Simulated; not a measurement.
# H8InW2RbBi, PBE: a self-consistent calculation at fixed positions

Program: an electronic-structure code (development build), plane waves with its own PAW datasets. The cell is a crystal's, with a point defect. It was generated, and needn't be a real material.

## Input

Lengths are in Å, energies in eV and positions fractional. Keys for the starting density, mixing and convergence are left out.

```yaml
crystal:
  lattice:
    - [6.039513, -0.078928, 0.04824]
    - [-3.08811, 5.305092, -0.009702]
    - [0.062761, 0.021661, 7.963658]
  atoms:
    - { symbol: H, position: [0.322293, 0.670524, 0.500651] }
    - { symbol: H, position: [0.662366, 0.320201, 0.500453] }
    - { symbol: In, position: [0.015389, 0.012765, 0.994002] }
    - { symbol: W, position: [0.333114, 0.676642, 0.241906] }
    - { symbol: W, position: [0.664622, 0.318531, 0.734773] }
    - { symbol: H, position: [0.163387, 0.848109, 0.176634] }
    - { symbol: H, position: [0.161799, 0.31999, 0.187951] }
    - { symbol: H, position: [0.665327, 0.840803, 0.196137] }
    - { symbol: H, position: [0.852645, 0.165939, 0.810951] }
    - { symbol: H, position: [0.310622, 0.160925, 0.823935] }
    - { symbol: H, position: [0.841297, 0.673584, 0.811559] }
    - { symbol: Rb, position: [0.020627, 0.02081, 0.498056] }
    - { symbol: Bi, position: [0.599077, 0.23732, 0.147207] }
kpoints:
  mp_grid: { grid: [4, 4, 3], shift: [0.5, 0.0, 0.0] }
magnetization:
  spin_polarized: false
scf:
  occupations: { method: cold, width: 0.0247 }
  lower_state_search: "off"
hamiltonian:
  pseudopotentials: { kind: paw }
  xc: pbe
basis:
  ecutwfc: 420
```

## Result

- Free energy: -42147.7039 eV per cell, -3242.1311 eV per atom (its zero depends on the PAW datasets)
- Energy extrapolated to zero smearing: -42147.7039 eV per cell
- Valence electrons: 73
- k-points at the start of the run: 24
- Spin: not polarised

Electrons near each atom are the smooth valence density's integral over a sphere (radii in Å: H 0.66, In 1.40, W 1.40, Rb 1.40, Bi 1.40). The spheres may overlap, only waves up to 11 Å⁻¹ are summed, and the values aren't ionic charges.

| Atom | Electrons |
|---|---|
| H 1 | 0.57 |
| H 2 | 0.64 |
| In 3 | 11.34 |
| W 4 | 12.14 |
| W 5 | 12.07 |
| H 6 | 0.64 |
| H 7 | 0.64 |
| H 8 | 0.68 |
| H 9 | 0.64 |
| H 10 | 0.64 |
| H 11 | 0.62 |
| Rb 12 | 7.45 |
| Bi 13 | 12.70 |

Long-wave Fourier components of the smooth valence density, as its integral over the cell times exp(-iG·r), in electrons:

| h k l | d, Å | Re | Im |
|---|---|---|---|
| 0 0 1 | 7.963 | 11.8 | -10.5 |
| 1 -1 0 | 5.297 | -2.78 | -9.14 |
| 0 1 0 | 5.264 | 8.83 | -13.7 |
| 1 0 0 | 5.179 | -3.42 | 4.84 |
| 1 -1 1 | 4.433 | 12.6 | 1.78 |
| 0 1 1 | 4.403 | 16.4 | -5.42 |
| 1 -1 -1 | 4.388 | -10.1 | -9.84 |
| 0 1 -1 | 4.380 | -5.11 | -4.94 |
| 1 0 1 | 4.375 | -13.4 | 9.71 |
| 1 0 -1 | 4.309 | 13.4 | -5.11 |
| 0 0 2 | 3.981 | -8.23 | -11.4 |
| 1 -1 2 | 3.200 | 15.0 | 8.39 |
| 0 1 2 | 3.184 | 9.70 | 1.92 |
| 1 0 2 | 3.182 | 25.0 | 5.72 |

This state isn't known to be the ground state.
